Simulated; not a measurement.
# HfO3, a composed functional: a self-consistent calculation at fixed positions

Program: an electronic-structure code (development build), plane waves with its own PAW datasets. The cell is a crystal's, with a point defect. It was generated, and needn't be a real material.

## Input

Lengths are in Å, energies in eV and positions fractional. Keys for the starting density, mixing and convergence are left out.

```yaml
crystal:
  lattice:
    - [4.179448, -0.103041, 0.027697]
    - [-0.103041, 4.017048, 0.028854]
    - [0.027697, 0.028854, 4.020234]
  atoms:
    - { symbol: Hf, position: [0.492497, 0.507674, 0.497137] }
    - { symbol: O, position: [0.496207, 0.504895, 0.007273] }
    - { symbol: O, position: [0.005291, 0.504087, 0.495927] }
    - { symbol: O, position: [0.499991, 0.000881, 0.501299] }
kpoints:
  mp_grid: { grid: [4, 5, 5], shift: [0.5, 0.5, 0.5] }
magnetization:
  spin_polarized: false
scf:
  occupations: { method: fermi_dirac }
  lower_state_search: "off"
hamiltonian:
  pseudopotentials: { kind: paw }
  xc: { exchange: r2scan, correlation: pbesol }
basis:
  ecutwfc: 500
```

## Result

- Free energy: -17454.5699 eV per cell, -4363.6425 eV per atom (its zero depends on the PAW datasets)
- Energy extrapolated to zero smearing: -17454.4963 eV per cell
- Valence electrons: 44
- k-points at the start of the run: 50
- Spin: not polarised

Electrons near each atom are the smooth valence density's integral over a sphere (radii in Å: Hf 1.40, O 0.95). The spheres may overlap, only waves up to 11 Å⁻¹ are summed, and the values aren't ionic charges.

| Atom | Electrons |
|---|---|
| Hf 1 | 24.59 |
| O 2 | 5.65 |
| O 3 | 5.56 |
| O 4 | 5.65 |

Long-wave Fourier components of the smooth valence density, as its integral over the cell times exp(-iG·r), in electrons:

| h k l | d, Å | Re | Im |
|---|---|---|---|
| 1 0 0 | 4.175 | -25.6 | -1.27 |
| 0 0 1 | 4.020 | -25.2 | -0.69 |
| 0 1 0 | 4.013 | -25.2 | 1.23 |
| 1 -1 0 | 2.969 | 12.7 | 1.90 |
| 1 0 1 | 2.916 | 12.7 | 1.21 |
| 1 0 -1 | 2.876 | 12.6 | 0.48 |
| 0 1 1 | 2.861 | 12.5 | -0.12 |
| 1 1 0 | 2.823 | 12.4 | 0.23 |
| 0 1 -1 | 2.819 | 12.3 | -1.40 |
| 1 -1 -1 | 2.389 | -3.54 | -0.83 |
| 1 -1 1 | 2.387 | -3.47 | -1.57 |
| 1 1 1 | 2.332 | -3.53 | -0.61 |
| 1 1 -1 | 2.289 | -3.51 | 0.12 |
| 2 0 0 | 2.088 | 22.4 | 1.15 |

This state isn't known to be the ground state.
